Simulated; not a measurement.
# H6B6Co2, r2SCAN: a self-consistent calculation at fixed positions

Program: an electronic-structure code (development build), plane waves with its own PAW datasets. The cell is a known structure type with other elements put in, at an estimated volume. It was generated, and needn't be a real material.

## Input

Lengths are in Å, energies in eV and positions fractional. Keys for the starting density, mixing and convergence are left out.

```yaml
crystal:
  lattice:
    - [2.765791, 0.0, 0.0]
    - [1.382896, -3.670579, 0.0]
    - [0.0, 0.0, -9.351216]
  atoms:
    - { symbol: H, position: [0.2101, 0.5798, 0.8936] }
    - { symbol: H, position: [0.7899, 0.4202, 0.3936] }
    - { symbol: H, position: [0.7899, 0.4202, 0.1064] }
    - { symbol: H, position: [0.2101, 0.5798, 0.6064] }
    - { symbol: B, position: [0.9071, 0.1858, 0.8864] }
    - { symbol: B, position: [0.0929, 0.8142, 0.3864] }
    - { symbol: B, position: [0.0929, 0.8142, 0.1136] }
    - { symbol: B, position: [0.9071, 0.1858, 0.6136] }
    - { symbol: H, position: [0.5, 0.0, 0.75] }
    - { symbol: H, position: [0.5, 0.0, 0.25] }
    - { symbol: B, position: [0.7953, 0.4094, 0.75] }
    - { symbol: B, position: [0.2047, 0.5906, 0.25] }
    - { symbol: Co, position: [0.5, 0.0, 0.0] }
    - { symbol: Co, position: [0.5, 0.0, 0.5] }
kpoints:
  mp_grid: { grid: [7, 5, 2], shift: [0.0, 0.0, 0.0] }
magnetization:
  spin_polarized: false
scf:
  occupations: { method: fermi_dirac, width: 0.0318 }
  lower_state_search: "off"
hamiltonian:
  pseudopotentials: { kind: paw }
  xc: r2scan
basis:
  ecutwfc: 500
```

## Result

- Free energy: -11278.9610 eV per cell, -805.6401 eV per atom (its zero depends on the PAW datasets)
- Energy extrapolated to zero smearing: -11278.9513 eV per cell
- Valence electrons: 58
- k-points at the start of the run: 36
- Spin: not polarised

Electrons near each atom are the smooth valence density's integral over a sphere (radii in Å: H 0.66, B 1.15, Co 1.39). The spheres may overlap, only waves up to 11 Å⁻¹ are summed, and the values aren't ionic charges.

| Atom | Electrons |
|---|---|
| H 1 | 0.50 |
| H 2 | 0.50 |
| H 3 | 0.50 |
| H 4 | 0.50 |
| B 5 | 3.34 |
| B 6 | 3.34 |
| B 7 | 3.34 |
| B 8 | 3.34 |
| H 9 | 0.51 |
| H 10 | 0.51 |
| B 11 | 3.26 |
| B 12 | 3.26 |
| Co 13 | 17.66 |
| Co 14 | 17.66 |

Long-wave Fourier components of the smooth valence density, as its integral over the cell times exp(-iG·r), in electrons:

| h k l | d, Å | Re | Im |
|---|---|---|---|
| 0 0 2 | 4.676 | 25.8 | 0.00 |
| 0 1 0 | 3.671 | 26.4 | 0.00 |
| 0 1 1 | 3.417 | 5.09 | 0.00 |
| 0 1 -1 | 3.417 | -5.09 | 0.00 |
| 0 1 2 | 2.887 | 25.6 | 0.00 |
| 0 1 -2 | 2.887 | 25.6 | 0.00 |
| 1 0 0 | 2.588 | -19.6 | 0.00 |
| 1 1 0 | 2.588 | -19.6 | 0.00 |
| 1 0 1 | 2.494 | -2.22 | 0.00 |
| 1 0 -1 | 2.494 | 2.22 | 0.00 |
| 1 1 1 | 2.494 | 2.22 | 0.00 |
| 1 1 -1 | 2.494 | -2.22 | 0.00 |
| 0 1 3 | 2.376 | 0.83 | 0.00 |
| 0 1 -3 | 2.376 | -0.83 | 0.00 |

This state isn't known to be the ground state.
